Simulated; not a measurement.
# Ba2Cr2S4, LDA with spin-orbit coupling: a self-consistent calculation at fixed positions

Program: an electronic-structure code (development build), plane waves with its own PAW datasets. The cell is strained, with displaced atoms. It was generated, and needn't be a real material.

## Input

Lengths are in Å, energies in eV and positions fractional. Keys for the starting density, mixing and convergence are left out.

```yaml
crystal:
  lattice:
    - [4.253858, -0.002763, 0.002756]
    - [-0.003109, 4.770932, 0.0067]
    - [0.006109, 0.013196, 9.403795]
  atoms:
    - { symbol: Ba, position: [0.256557, 0.723952, 0.328538] }
    - { symbol: Ba, position: [0.751476, 0.234794, 0.671315] }
    - { symbol: Cr, position: [0.78137, 0.24872, 0.099062], spin: 3, spin_axis: [0.00065, 0.0014, 1.0] }
    - { symbol: Cr, position: [0.227847, 0.745954, 0.886351], spin: -3, spin_axis: [0.00065, 0.0014, 1.0] }
    - { symbol: S, position: [0.748321, 0.755552, 0.046898] }
    - { symbol: S, position: [0.26284, 0.259292, 0.957501] }
    - { symbol: S, position: [0.784318, 0.252152, 0.352173] }
    - { symbol: S, position: [0.264273, 0.736103, 0.660359] }
kpoints:
  mp_grid: { grid: [4, 4, 2], shift: [0.5, 0.0, 0.0] }
magnetization:
  noncollinear: true
  spin_orbit: true
scf:
  occupations: { method: methfessel_paxton, width: 0.1836 }
hamiltonian:
  pseudopotentials: { kind: paw_fr }
  xc: lda
basis:
  ecutwfc: 420
```

## Result

- Free energy: -21702.1330 eV per cell, -2712.7666 eV per atom (its zero depends on the PAW datasets)
- Energy extrapolated to zero smearing: -21702.1307 eV per cell
- Valence electrons: 72
- k-points at the start of the run: 32
- Spin: spinor wavefunctions
- Total spin moment of the cell: about (0.0, 0.0, 0.0) μB

Electrons near each atom are the smooth valence density's integral over a sphere (radii in Å: Ba 1.40, Cr 1.40, S 1.32). The spheres may overlap, only waves up to 11 Å⁻¹ are summed, and the values aren't ionic charges. The spin moments are the program's own, under a smooth weight round each atom that overlaps its neighbours', so an atom can show some of a neighbour's spin and they needn't add up to the total.

| Atom | Electrons | Spin moment (x, y, z), μB |
|---|---|---|
| Ba 1 | 7.36 | 0.00, 0.00, 0.00 |
| Ba 2 | 7.36 | -0.01, 0.00, -0.01 |
| Cr 3 | 13.27 | 2.21, 0.10, 2.00 |
| Cr 4 | 13.40 | -2.17, -0.08, -1.92 |
| S 5 | 5.37 | 0.01, 0.00, 0.01 |
| S 6 | 5.38 | 0.02, 0.00, 0.02 |
| S 7 | 5.36 | 0.03, 0.00, 0.03 |
| S 8 | 5.48 | -0.09, 0.00, -0.08 |

Long-wave Fourier components of the smooth valence density, as its integral over the cell times exp(-iG·r), in electrons:

| h k l | d, Å | Re | Im |
|---|---|---|---|
| 0 0 1 | 9.404 | 16.9 | 1.05 |
| 0 1 0 | 4.771 | -1.18 | -0.06 |
| 0 0 2 | 4.702 | 2.82 | 0.56 |
| 0 1 1 | 4.260 | -8.55 | 0.32 |
| 1 0 0 | 4.254 | 3.73 | -0.13 |
| 0 1 -1 | 4.250 | 8.89 | -1.00 |
| 1 0 1 | 3.878 | 14.8 | -0.73 |
| 1 0 -1 | 3.874 | -10.2 | 1.34 |
| 0 1 2 | 3.354 | -16.7 | -3.53 |
| 0 1 -2 | 3.344 | 17.1 | -1.18 |
| 1 -1 0 | 3.177 | -26.6 | 3.23 |
| 1 1 0 | 3.173 | 26.6 | 0.34 |
| 1 0 2 | 3.156 | 23.1 | 2.18 |
| 1 0 -2 | 3.152 | -21.9 | 1.97 |

This state isn't known to be the ground state.
